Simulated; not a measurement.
# K6B2Sb4, r2SCAN: a self-consistent calculation at fixed positions

Program: an electronic-structure code (development build), plane waves with its own PAW datasets. The cell is a known structure type with other elements put in, at an estimated volume, with no exact symmetry. It was generated, and needn't be a real material.

## Input

Lengths are in Å, energies in eV and positions fractional. Keys for the starting density, mixing and convergence are left out.

```yaml
crystal:
  lattice:
    - [5.01191942, 4.72239268, -0.02975029]
    - [4.89325015, -4.5974801, -0.26121459]
    - [3.67657893, -0.17593721, -8.78182325]
  atoms:
    - { symbol: K, position: [0.163005, 0.247203, 0.523826] }
    - { symbol: K, position: [0.757023, 0.808894, 0.987891] }
    - { symbol: K, position: [0.831016, 0.747212, 0.474433] }
    - { symbol: K, position: [0.25811, 0.16903, 0.005523] }
    - { symbol: B, position: [0.724781, 0.245537, 0.769992] }
    - { symbol: B, position: [0.264377, 0.722554, 0.245624] }
    - { symbol: K, position: [0.358482, 0.622033, 0.773657] }
    - { symbol: K, position: [0.659545, 0.364326, 0.227418] }
    - { symbol: Sb, position: [0.623527, 0.158844, 0.641927] }
    - { symbol: Sb, position: [0.872741, 0.406774, 0.863497] }
    - { symbol: Sb, position: [0.381807, 0.833131, 0.346316] }
    - { symbol: Sb, position: [0.122668, 0.547672, 0.176094] }
kpoints:
  mp_grid: { grid: [3, 3, 2], shift: [0.0, 0.5, 0.5] }
magnetization:
  spin_polarized: false
scf:
  occupations: { method: fermi_dirac }
  lower_state_search: "off"
hamiltonian:
  pseudopotentials: { kind: paw }
  xc: r2scan
basis:
  ecutwfc: 500
```

## Result

- Free energy: -35565.1525 eV per cell, -2963.7627 eV per atom (its zero depends on the PAW datasets)
- Energy extrapolated to zero smearing: -35565.1522 eV per cell
- Valence electrons: 120
- k-points at the start of the run: 9
- Spin: not polarised

Electrons near each atom are the smooth valence density's integral over a sphere (radii in Å: K 1.40, B 1.15, Sb 1.40). The spheres may overlap, only waves up to 11 Å⁻¹ are summed, and the values aren't ionic charges.

| Atom | Electrons |
|---|---|
| K 1 | 7.84 |
| K 2 | 7.86 |
| K 3 | 7.83 |
| K 4 | 7.85 |
| B 5 | 3.09 |
| B 6 | 3.36 |
| K 7 | 7.83 |
| K 8 | 7.85 |
| Sb 9 | 13.57 |
| Sb 10 | 13.35 |
| Sb 11 | 13.65 |
| Sb 12 | 13.47 |

Long-wave Fourier components of the smooth valence density, as its integral over the cell times exp(-iG·r), in electrons:

| h k l | d, Å | Re | Im |
|---|---|---|---|
| 0 0 1 | 8.662 | 1.68 | -2.39 |
| 1 0 0 | 6.623 | -2.37 | 1.22 |
| 0 1 0 | 6.340 | -14.4 | -3.12 |
| 0 1 1 | 6.162 | 6.62 | 0.85 |
| 1 0 1 | 6.109 | -8.84 | -0.14 |
| 1 1 1 | 4.920 | -7.27 | -0.51 |
| 1 0 -1 | 4.690 | 31.3 | 2.82 |
| 1 -1 0 | 4.654 | -28.3 | 2.97 |
| 1 1 0 | 4.509 | -9.16 | -1.50 |
| 0 1 -1 | 4.469 | -34.4 | -5.02 |
| 0 0 2 | 4.331 | -6.18 | 2.81 |
| 0 1 2 | 4.286 | 1.87 | -3.40 |
| 1 -1 -1 | 4.190 | 2.98 | -3.34 |
| 1 0 2 | 4.172 | 10.5 | 5.36 |

This state isn't known to be the ground state.
